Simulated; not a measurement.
# Cs2NaVCl6, r2SCAN +U: a self-consistent calculation at fixed positions

Program: an electronic-structure code (development build), plane waves with its own PAW datasets. The cell is strained, with displaced atoms. It was generated, and needn't be a real material.

## Input

Lengths are in Å, energies in eV and positions fractional. Keys for the starting density, mixing and convergence are left out.

```yaml
crystal:
  lattice:
    - [0.005974, 5.138931, 5.144802]
    - [5.152291, 0.011134, 5.139643]
    - [5.173311, 5.154791, -0.009886]
  symmetry: { detect: false, time_reversal: true }
  atoms:
    - { symbol: Cs, position: [0.247278, 0.265466, 0.243103] }
    - { symbol: Cs, position: [0.752733, 0.744027, 0.756362] }
    - { symbol: Na, position: [0.500272, 0.506342, 0.495827] }
    - { symbol: V, position: [0.999093, 0.997317, 0.002568], spin: 2.0 }
    - { symbol: Cl, position: [0.232975, 0.76183, 0.773543] }
    - { symbol: Cl, position: [0.761735, 0.230426, 0.771595] }
    - { symbol: Cl, position: [0.770831, 0.232262, 0.223985] }
    - { symbol: Cl, position: [0.233394, 0.770737, 0.237498] }
    - { symbol: Cl, position: [0.765325, 0.770111, 0.234161] }
    - { symbol: Cl, position: [0.230627, 0.227451, 0.770957] }
kpoints:
  mp_grid: { grid: [3, 3, 3], shift: [0.5, 0.0, 0.0] }
magnetization:
  spin_polarized: true
scf:
  occupations: { method: fermi_dirac }
  lower_state_search: "off"
hamiltonian:
  pseudopotentials: { kind: paw }
  xc: r2scan
  hubbard:
    projectors: all-electron-ortho-atomic
    sites: [{ l: d, u_eff: 1.16, site: 3 }]
basis:
  ecutwfc: 500
```

## Result

- Free energy: -22298.5666 eV per cell, -2229.8567 eV per atom (its zero depends on the PAW datasets)
- Energy extrapolated to zero smearing: -22298.5664 eV per cell
- Valence electrons: 82
- k-points at the start of the run: 14
- Spin: collinear
- Total spin moment of the cell: about 2.0 μB

Electrons near each atom are the smooth valence density's integral over a sphere (radii in Å: Cs 1.40, Na 1.40, V 1.40, Cl 1.28). The spheres may overlap, only waves up to 11 Å⁻¹ are summed, and the values aren't ionic charges. The spin moments are the program's own, from other spheres that don't overlap.

| Atom | Electrons | Spin moment, μB |
|---|---|---|
| Cs 1 | 6.68 | 0.00 |
| Cs 2 | 6.68 | 0.00 |
| Na 3 | 8.26 | 0.00 |
| V 4 | 12.03 | 1.74 |
| Cl 5 | 6.27 | -0.01 |
| Cl 6 | 6.27 | 0.00 |
| Cl 7 | 6.28 | -0.01 |
| Cl 8 | 6.27 | 0.00 |
| Cl 9 | 6.28 | 0.00 |
| Cl 10 | 6.27 | -0.01 |

Eigenvalues of the Hubbard occupation matrices (spin up; spin down):

- V 4 3d: 0.13 0.27 0.29 0.99 0.99; 0.07 0.07 0.09 0.22 0.23

Long-wave Fourier components of the smooth valence density, as the integral over the cell of the density times exp(-iG·r), in electrons:

| h k l | d, Å | Re | Im |
|---|---|---|---|
| 0 0 1 | 5.964 | 8.20 | -0.42 |
| 1 1 1 | 5.949 | 7.14 | 0.21 |
| 1 0 0 | 5.940 | 7.14 | 0.08 |
| 0 1 0 | 5.932 | 6.48 | 0.56 |
| 0 1 1 | 5.160 | 18.2 | -0.52 |
| 1 1 0 | 5.147 | 18.2 | 0.25 |
| 1 0 1 | 5.141 | 18.0 | 0.12 |
| 1 1 2 | 3.651 | 16.1 | -0.13 |
| 1 0 -1 | 3.649 | 16.2 | 0.30 |
| 0 1 -1 | 3.639 | 16.1 | -0.76 |
| 1 2 1 | 3.639 | 16.1 | -1.24 |
| 2 1 1 | 3.636 | 15.9 | -0.35 |
| 1 -1 0 | 3.632 | 16.0 | 0.57 |
| 0 1 2 | 3.117 | -0.04 | -0.38 |

This state isn't known to be the ground state.
